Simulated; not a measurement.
# K2LiAlF6, r2SCAN: a self-consistent calculation at fixed positions

Program: an electronic-structure code (development build), plane waves with its own PAW datasets. The cell is strained, with displaced atoms. It was generated, and needn't be a real material.

## Input

Lengths are in Å, energies in eV and positions fractional. Keys for the starting density, mixing and convergence are left out.

```yaml
crystal:
  lattice:
    - [0.050282, 3.808092, 3.882143]
    - [3.882283, 0.03961, 3.892815]
    - [3.917069, 3.853549, 0.004825]
  atoms:
    - { symbol: K, position: [0.248207, 0.26661, 0.239582] }
    - { symbol: K, position: [0.756064, 0.749661, 0.731872] }
    - { symbol: Li, position: [0.497091, 0.502918, 0.509894] }
    - { symbol: Al, position: [0.000103, 0.998722, 0.986169] }
    - { symbol: F, position: [0.774756, 0.227816, 0.222793] }
    - { symbol: F, position: [0.24266, 0.771345, 0.231485] }
    - { symbol: F, position: [0.229391, 0.770694, 0.764217] }
    - { symbol: F, position: [0.77287, 0.228494, 0.760564] }
    - { symbol: F, position: [0.227025, 0.229737, 0.778134] }
    - { symbol: F, position: [0.769089, 0.770258, 0.247829] }
kpoints:
  mp_grid: { grid: [4, 4, 4], shift: [0.0, 0.5, 0.5] }
magnetization:
  spin_polarized: false
scf:
  occupations: { method: fermi_dirac }
  lower_state_search: "off"
hamiltonian:
  pseudopotentials: { kind: paw }
  xc: r2scan
total_charge: -1
basis:
  ecutwfc: 500
```

## Result

- Free energy: -8693.7355 eV per cell, -869.3736 eV per atom (its zero depends on the PAW datasets)
- Energy extrapolated to zero smearing: -8693.7129 eV per cell
- Valence electrons: 67
- k-points at the start of the run: 32
- Spin: not polarised

Electrons near each atom are the smooth valence density's integral over a sphere (radii in Å: K 1.40, Li 1.40, Al 1.40, F 0.96). The spheres may overlap, only waves up to 11 Å⁻¹ are summed, and the values aren't ionic charges.

| Atom | Electrons |
|---|---|
| K 1 | 7.98 |
| K 2 | 7.99 |
| Li 3 | 3.30 |
| Al 4 | 5.32 |
| F 5 | 6.83 |
| F 6 | 6.82 |
| F 7 | 6.85 |
| F 8 | 6.86 |
| F 9 | 6.84 |
| F 10 | 6.84 |

Long-wave Fourier components of the smooth valence density, as its integral over the cell times exp(-iG·r), in electrons:

| h k l | d, Å | Re | Im |
|---|---|---|---|
| 1 1 1 | 4.490 | 3.99 | 0.12 |
| 0 0 1 | 4.482 | 2.72 | 0.18 |
| 0 1 0 | 4.428 | 3.31 | 0.10 |
| 1 0 0 | 4.412 | 3.98 | -0.11 |
| 1 1 0 | 3.885 | 3.38 | -0.04 |
| 0 1 1 | 3.874 | 3.39 | -1.77 |
| 1 0 1 | 3.810 | 3.19 | -1.14 |
| 1 2 1 | 2.749 | 1.47 | -0.28 |
| 1 1 2 | 2.747 | 0.95 | -1.44 |
| 1 0 -1 | 2.738 | 1.35 | -2.01 |
| 0 1 -1 | 2.723 | 1.14 | -2.20 |
| 2 1 1 | 2.718 | 1.28 | 1.58 |
| 1 -1 0 | 2.687 | 1.26 | 1.21 |
| 1 2 2 | 2.350 | -4.19 | -0.37 |

This state isn't known to be the ground state.
